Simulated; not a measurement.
# YbCoGa5Cu3Er3, PBE: a self-consistent calculation at fixed positions

Program: an electronic-structure code (development build), plane waves with its own PAW datasets. The cell is a stack of two films. It was generated, and needn't be a real material.

## Input

Lengths are in Å, energies in eV and positions fractional. Keys for the starting density, mixing and convergence are left out.

```yaml
crystal:
  lattice:
    - [3.857247, 0.020016, -0.011798]
    - [0.020016, 3.836655, -0.026429]
    - [-0.054427, -0.121925, 17.802459]
  atoms:
    - { symbol: Yb, position: [0.918604, 0.915464, 0.389432] }
    - { symbol: Co, position: [0.952151, 0.930282, 0.168798] }
    - { symbol: Ga, position: [0.395793, 0.440861, 0.412277] }
    - { symbol: Ga, position: [0.401536, 0.912299, 0.078317] }
    - { symbol: Ga, position: [0.948431, 0.439529, 0.063382] }
    - { symbol: Ga, position: [0.475611, 0.919325, 0.252215] }
    - { symbol: Ga, position: [0.952056, 0.483188, 0.258102] }
    - { symbol: Cu, position: [0.021988, 0.657386, 0.540365] }
    - { symbol: Cu, position: [0.945975, 0.71128, 0.68282] }
    - { symbol: Cu, position: [0.961231, 0.748973, 0.853731] }
    - { symbol: Er, position: [0.518772, 0.178867, 0.614538] }
    - { symbol: Er, position: [0.494601, 0.158701, 0.776484] }
    - { symbol: Er, position: [0.450874, 0.166503, 0.943847] }
kpoints:
  mp_grid: { grid: [5, 5, 1], shift: [0.5, 0.0, 0.5] }
magnetization:
  spin_polarized: false
scf:
  occupations: { method: fermi_dirac }
  lower_state_search: "off"
hamiltonian:
  pseudopotentials: { kind: paw }
  xc: pbe
basis:
  ecutwfc: 420
```

## Result

- Free energy: -93970.0886 eV per cell, -7228.4684 eV per atom (its zero depends on the PAW datasets)
- Energy extrapolated to zero smearing: -93969.1844 eV per cell
- Valence electrons: 229
- k-points at the start of the run: 13
- Spin: not polarised

Electrons near each atom are the smooth valence density's integral over a sphere (radii in Å: Yb 1.40, Co 1.39, Ga 1.40, Cu 1.40, Er 1.40). The spheres may overlap, only waves up to 11 Å⁻¹ are summed, and the values aren't ionic charges.

| Atom | Electrons |
|---|---|
| Yb 1 | 22.23 |
| Co 2 | 16.80 |
| Ga 3 | 12.05 |
| Ga 4 | 12.21 |
| Ga 5 | 12.04 |
| Ga 6 | 12.16 |
| Ga 7 | 12.15 |
| Cu 8 | 18.36 |
| Cu 9 | 18.47 |
| Cu 10 | 18.37 |
| Er 11 | 20.05 |
| Er 12 | 20.06 |
| Er 13 | 20.09 |

Long-wave Fourier components of the smooth valence density, as its integral over the cell times exp(-iG·r), in electrons:

| h k l | d, Å | Re | Im |
|---|---|---|---|
| 0 0 1 | 17.801 | -5.48 | 6.76 |
| 0 0 2 | 8.900 | -10.1 | -3.36 |
| 0 0 3 | 5.934 | 2.16 | 0.51 |
| 0 0 4 | 4.450 | -22.5 | 1.19 |
| 1 0 0 | 3.857 | 20.1 | 9.20 |
| 0 1 0 | 3.836 | 29.1 | 18.7 |
| 1 0 -1 | 3.774 | -14.7 | 13.8 |
| 1 0 1 | 3.765 | -15.3 | -25.7 |
| 0 1 -1 | 3.761 | 2.74 | -9.25 |
| 0 1 1 | 3.740 | 27.6 | -18.8 |
| 0 0 5 | 3.560 | 22.3 | -10.4 |
| 1 0 -2 | 3.547 | -5.69 | -9.70 |
| 0 1 -2 | 3.541 | -17.2 | -12.3 |
| 1 0 2 | 3.531 | -2.09 | -20.2 |

This state isn't known to be the ground state.
